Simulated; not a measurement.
# Ag4Hg2S4, a composed functional: a self-consistent calculation at fixed positions

Program: an electronic-structure code (development build), plane waves with its own PAW datasets. The cell is a slab in vacuum. It was generated, and needn't be a real material.

## Input

Lengths are in Å, energies in eV and positions fractional. Keys for the starting density, mixing and convergence are left out.

```yaml
crystal:
  lattice:
    - [4.039573, 0.0, 0.0]
    - [0.006342, 8.128007, 0.0]
    - [0.0, 0.0, 22.43839321]
  atoms:
    - { symbol: Ag, position: [0.226664, 0.133384, 0.57260988] }
    - { symbol: Ag, position: [0.148471, 0.660476, 0.46514238] }
    - { symbol: Ag, position: [0.84278, 0.867392, 0.621185] }
    - { symbol: Ag, position: [0.529545, 0.370675, 0.44256915] }
    - { symbol: Hg, position: [0.873817, 0.037029, 0.44900969] }
    - { symbol: Hg, position: [0.487326, 0.512248, 0.597986] }
    - { symbol: S, position: [0.923568, 0.395167, 0.52393614] }
    - { symbol: S, position: [0.433958, 0.860292, 0.54466605] }
    - { symbol: S, position: [0.707705, 0.625445, 0.38971166] }
    - { symbol: S, position: [0.120126, 0.119381, 0.378815] }
kpoints:
  mp_grid: { grid: [5, 3, 1], shift: [0.5, 0.0, 0.0] }
magnetization:
  spin_polarized: false
scf:
  occupations: { method: gaussian, width: 0.1648 }
  lower_state_search: "off"
hamiltonian:
  pseudopotentials: { kind: paw }
  xc: { exchange: pbe, correlation: lda }
efield:
  axis: 3
  dipole_correction: true
basis:
  ecutwfc: 420
```

## Result

- Free energy: -62062.7551 eV per cell, -6206.2755 eV per atom (its zero depends on the PAW datasets)
- Energy extrapolated to zero smearing: -62062.6956 eV per cell
- Valence electrons: 140
- k-points at the start of the run: 8
- Spin: not polarised

Electrons near each atom are the smooth valence density's integral over a sphere (radii in Å: Ag 1.40, Hg 1.40, S 1.32). The spheres may overlap, only waves up to 11 Å⁻¹ are summed, and the values aren't ionic charges.

| Atom | Electrons |
|---|---|
| Ag 1 | 17.96 |
| Ag 2 | 17.98 |
| Ag 3 | 17.94 |
| Ag 4 | 18.01 |
| Hg 5 | 18.89 |
| Hg 6 | 18.50 |
| S 7 | 5.28 |
| S 8 | 5.30 |
| S 9 | 5.11 |
| S 10 | 5.70 |

Long-wave Fourier components of the smooth valence density, as its integral over the cell times exp(-iG·r), in electrons:

| h k l | d, Å | Re | Im |
|---|---|---|---|
| 0 0 1 | 22.438 | -122 | 10.3 |
| 0 0 2 | 11.219 | 75.7 | -13.0 |
| 0 1 0 | 8.128 | 0.91 | 0.23 |
| 0 1 1 | 7.642 | -6.99 | 5.07 |
| 0 1 -1 | 7.642 | 7.73 | -1.87 |
| 0 0 3 | 7.479 | -21.8 | 4.65 |
| 0 1 2 | 6.582 | 6.34 | -10.9 |
| 0 1 -2 | 6.582 | -12.7 | 0.10 |
| 0 0 4 | 5.610 | -19.8 | 12.3 |
| 0 1 3 | 5.504 | 0.46 | 13.0 |
| 0 1 -3 | 5.504 | 9.94 | 1.69 |
| 0 1 4 | 4.617 | -8.96 | -9.01 |
| 0 1 -4 | 4.617 | -0.83 | 0.45 |
| 0 0 5 | 4.488 | 38.9 | -30.8 |

This state isn't known to be the ground state.
